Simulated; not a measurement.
# Y2Ba2Fe4O10, PBE +U: a self-consistent calculation at fixed positions

Program: an electronic-structure code (development build), plane waves with its own PAW datasets. The cell matches entry 4313212 of the Crystallography Open Database, at 0.998 times its volume per atom.

## Input

Lengths are in Å, energies in eV and positions fractional. Keys for the starting density, mixing and convergence are left out.

```yaml
crystal:
  lattice:
    - [3.93043728, 0.0, 0.0]
    - [0.0, 3.91059164, 0.0]
    - [0.0, 0.0, 15.1193848]
  atoms:
    - { symbol: "Y", position: [0.0, 0.0, 0.25] }
    - { symbol: "Y", position: [0.0, 0.0, 0.75] }
    - { symbol: Ba, position: [0.0, 0.0, 0.0] }
    - { symbol: Ba, position: [0.0, 0.0, 0.5] }
    - { symbol: Fe, position: [0.5, 0.5, 0.131995], spin: 4.0 }
    - { symbol: Fe, position: [0.5, 0.5, 0.631995], spin: -4.0 }
    - { symbol: Fe, position: [0.5, 0.5, 0.368005], spin: 4.0 }
    - { symbol: Fe, position: [0.5, 0.5, 0.868005], spin: -4.0 }
    - { symbol: O, position: [0.5, 0.5, 0.0] }
    - { symbol: O, position: [0.5, 0.5, 0.5] }
    - { symbol: O, position: [0.5, 0.0, 0.15685] }
    - { symbol: O, position: [0.5, 0.0, 0.65685] }
    - { symbol: O, position: [0.5, 0.0, 0.34315] }
    - { symbol: O, position: [0.5, 0.0, 0.84315] }
    - { symbol: O, position: [0.0, 0.5, 0.15635] }
    - { symbol: O, position: [0.0, 0.5, 0.65635] }
    - { symbol: O, position: [0.0, 0.5, 0.34365] }
    - { symbol: O, position: [0.0, 0.5, 0.84365] }
kpoints:
  mp_grid: { grid: [5, 5, 2], shift: [0.0, 0.0, 0.5] }
magnetization:
  spin_polarized: true
scf:
  occupations: { method: fermi_dirac }
hamiltonian:
  pseudopotentials: { kind: paw }
  xc: pbe
  hubbard:
    projectors: all-electron-ortho-atomic
    sites: [{ species: Fe, l: d, u_eff: 2.53 }]
basis:
  ecutwfc: 420
```

## Result

- Free energy: -43202.4125 eV per cell, -2400.1340 eV per atom (its zero depends on the PAW datasets)
- Energy extrapolated to zero smearing: -43202.3395 eV per cell
- Valence electrons: 166
- k-points at the start of the run: 25 (the crystal's symmetry wasn't imposed)
- Spin: collinear
- Total spin moment of the cell: about -1.3 μB

Electrons near each atom are the smooth valence density's integral over a sphere (radii in Å: Y 1.40, Ba 1.40, Fe 1.40, O 0.95). The spheres may overlap, only waves up to 11 Å⁻¹ are summed, and the values aren't ionic charges. The spin moments are the program's own, from other spheres that don't overlap.

| Atom | Electrons | Spin moment, μB |
|---|---|---|
| Y 1 | 8.89 | 0.01 |
| Y 2 | 8.89 | 0.01 |
| Ba 3 | 7.40 | 0.00 |
| Ba 4 | 7.40 | 0.00 |
| Fe 5 | 15.97 | 3.21 |
| Fe 6 | 15.88 | -3.62 |
| Fe 7 | 15.97 | 3.21 |
| Fe 8 | 15.88 | -3.62 |
| O 9 | 5.68 | -0.09 |
| O 10 | 5.68 | -0.09 |
| O 11 | 5.71 | 0.10 |
| O 12 | 5.72 | -0.20 |
| O 13 | 5.71 | 0.10 |
| O 14 | 5.72 | -0.20 |
| O 15 | 5.71 | 0.09 |
| O 16 | 5.72 | -0.20 |
| O 17 | 5.71 | 0.09 |
| O 18 | 5.72 | -0.20 |

Long-wave Fourier components of the smooth valence density, as the integral over the cell of the density times exp(-iG·r), in electrons:

| h k l | d, Å | Re | Im |
|---|---|---|---|
| 0 0 1 | 15.119 | 0.00 | -0.03 |
| 0 0 2 | 7.560 | -14.1 | 0.00 |
| 0 0 3 | 5.040 | 0.00 | -0.13 |
| 1 0 0 | 3.930 | -37.4 | 0.00 |
| 0 1 0 | 3.911 | -37.5 | 0.00 |
| 1 0 1 | 3.804 | 0.00 | 0.04 |
| 1 0 -1 | 3.804 | 0.00 | -0.04 |
| 0 1 1 | 3.786 | 0.00 | 0.08 |
| 0 1 -1 | 3.786 | 0.00 | -0.08 |
| 0 0 4 | 3.780 | -44.8 | 0.00 |
| 1 0 2 | 3.487 | -9.03 | 0.00 |
| 1 0 -2 | 3.487 | -9.03 | 0.00 |
| 0 1 2 | 3.473 | -9.25 | 0.00 |
| 0 1 -2 | 3.473 | -9.25 | 0.00 |

This state isn't known to be the ground state.
